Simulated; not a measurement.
# Sr2SbMnO6, PBE: a self-consistent calculation at fixed positions

Program: an electronic-structure code (development build), plane waves with its own PAW datasets. The cell is strained, with displaced atoms. It was generated, and needn't be a real material.

## Input

Lengths are in Å, energies in eV and positions fractional. Keys for the starting density, mixing and convergence are left out.

```yaml
crystal:
  lattice:
    - [-0.083268, 5.417057, 0.010641]
    - [5.598458, -0.083268, -0.032202]
    - [2.781018, 2.659154, -4.08715]
  atoms:
    - { symbol: Sr, position: [0.228497, 0.716131, 0.5094] }
    - { symbol: Sr, position: [0.757678, 0.260972, 0.471171] }
    - { symbol: Sb, position: [0.97544, 0.992831, 0.031873] }
    - { symbol: Mn, position: [0.522291, 0.572263, 0.915027] }
    - { symbol: O, position: [0.781394, 0.7592, 0.447276] }
    - { symbol: O, position: [0.224857, 0.252026, 0.523735] }
    - { symbol: O, position: [0.294785, 0.325418, 0.905991] }
    - { symbol: O, position: [0.294404, 0.809521, 0.901998] }
    - { symbol: O, position: [0.777676, 0.782069, 0.952761] }
    - { symbol: O, position: [0.812202, 0.24682, 0.96247] }
kpoints:
  mp_grid: { grid: [4, 4, 5], shift: [0.5, 0.5, 0.0] }
magnetization:
  spin_polarized: false
scf:
  occupations: { method: fermi_dirac }
  lower_state_search: "off"
hamiltonian:
  pseudopotentials: { kind: paw }
  xc: pbe
basis:
  ecutwfc: 420
```

## Result

- Free energy: -20876.5868 eV per cell, -2087.6587 eV per atom (its zero depends on the PAW datasets)
- Energy extrapolated to zero smearing: -20876.4375 eV per cell
- Valence electrons: 86
- k-points at the start of the run: 40
- Spin: not polarised

Electrons near each atom are the smooth valence density's integral over a sphere (radii in Å: Sr 1.40, Sb 1.40, Mn 1.40, O 0.95). The spheres may overlap, only waves up to 11 Å⁻¹ are summed, and the values aren't ionic charges.

| Atom | Electrons |
|---|---|
| Sr 1 | 8.12 |
| Sr 2 | 8.05 |
| Sb 3 | 15.29 |
| Mn 4 | 15.31 |
| O 5 | 5.97 |
| O 6 | 5.65 |
| O 7 | 5.74 |
| O 8 | 5.74 |
| O 9 | 5.79 |
| O 10 | 5.96 |

Long-wave Fourier components of the smooth valence density, as the integral over the cell of the density times exp(-iG·r), in electrons:

| h k l | d, Å | Re | Im |
|---|---|---|---|
| 0 1 1 | 4.638 | 1.59 | -2.46 |
| 0 1 0 | 4.589 | -0.86 | 5.75 |
| 1 0 0 | 4.518 | 1.98 | 3.29 |
| 1 0 1 | 4.503 | 4.44 | -4.50 |
| 0 0 1 | 4.076 | 16.8 | 11.0 |
| 1 -1 0 | 3.952 | 20.0 | 8.04 |
| 1 1 1 | 3.834 | 20.5 | -2.07 |
| 1 -1 -1 | 2.853 | 19.3 | 2.26 |
| 1 -1 1 | 2.822 | 14.2 | 8.44 |
| 1 1 2 | 2.800 | 16.7 | 3.84 |
| 0 2 1 | 2.798 | 17.3 | -1.30 |
| 1 1 0 | 2.785 | 16.2 | -2.05 |
| 2 0 1 | 2.708 | 17.5 | 7.04 |
| 0 1 2 | 2.455 | -3.25 | -8.43 |

This state isn't known to be the ground state. Spin polarisation was switched off, and a magnetic state may lie much lower.
